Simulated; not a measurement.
# CoGe2, PBE: a self-consistent calculation at fixed positions

Program: an electronic-structure code (development build), plane waves with its own PAW datasets. The cell is a known structure type with other elements put in, then strained and with its atoms displaced. It was generated, and needn't be a real material.

## Input

Lengths are in Å, energies in eV and positions fractional. Keys for the starting density, mixing and convergence are left out.

```yaml
crystal:
  lattice:
    - [0.002759, 2.773563, 2.775426]
    - [2.772986, 0.00064, 2.777546]
    - [2.774354, 2.777051, -0.000729]
  atoms:
    - { symbol: Co, position: [0.981467, 0.026166, 0.960013] }
    - { symbol: Ge, position: [0.214309, 0.240025, 0.378584] }
    - { symbol: Ge, position: [0.723148, 0.718314, 0.784645] }
kpoints:
  mp_grid: { grid: [6, 6, 6], shift: [0.0, 0.0, 0.0] }
magnetization:
  spin_polarized: false
scf:
  occupations: { method: fermi_dirac }
  lower_state_search: "off"
hamiltonian:
  pseudopotentials: { kind: paw }
  xc: pbe
basis:
  ecutwfc: 420
```

## Result

- Free energy: -13714.4000 eV per cell, -4571.4667 eV per atom (its zero depends on the PAW datasets)
- Energy extrapolated to zero smearing: -13714.3817 eV per cell
- Valence electrons: 45
- k-points at the start of the run: 112
- Spin: not polarised

Electrons near each atom are the smooth valence density's integral over a sphere (radii in Å: Co 1.39, Ge 1.40). The spheres may overlap, only waves up to 11 Å⁻¹ are summed, and the values aren't ionic charges.

| Atom | Electrons |
|---|---|
| Co 1 | 17.79 |
| Ge 2 | 13.87 |
| Ge 3 | 13.34 |

Long-wave Fourier components of the smooth valence density, as its integral over the cell times exp(-iG·r), in electrons:

| h k l | d, Å | Re | Im |
|---|---|---|---|
| 0 0 1 | 3.206 | 7.64 | 6.24 |
| 1 1 1 | 3.205 | 19.3 | 1.47 |
| 0 1 0 | 3.204 | 11.6 | -2.37 |
| 1 0 0 | 3.201 | 13.6 | 1.62 |
| 1 1 0 | 2.777 | -5.30 | -6.57 |
| 1 0 1 | 2.775 | -5.57 | 9.97 |
| 0 1 1 | 2.772 | -3.87 | 7.52 |
| 0 1 -1 | 1.964 | 19.7 | 4.54 |
| 1 1 2 | 1.963 | 17.3 | -3.29 |
| 1 2 1 | 1.962 | 22.6 | -0.39 |
| 2 1 1 | 1.962 | 22.6 | 3.08 |
| 1 0 -1 | 1.961 | 19.5 | 7.51 |
| 1 -1 0 | 1.960 | 23.2 | 3.53 |
| 1 2 0 | 1.675 | 9.03 | -1.14 |

This state isn't known to be the ground state.
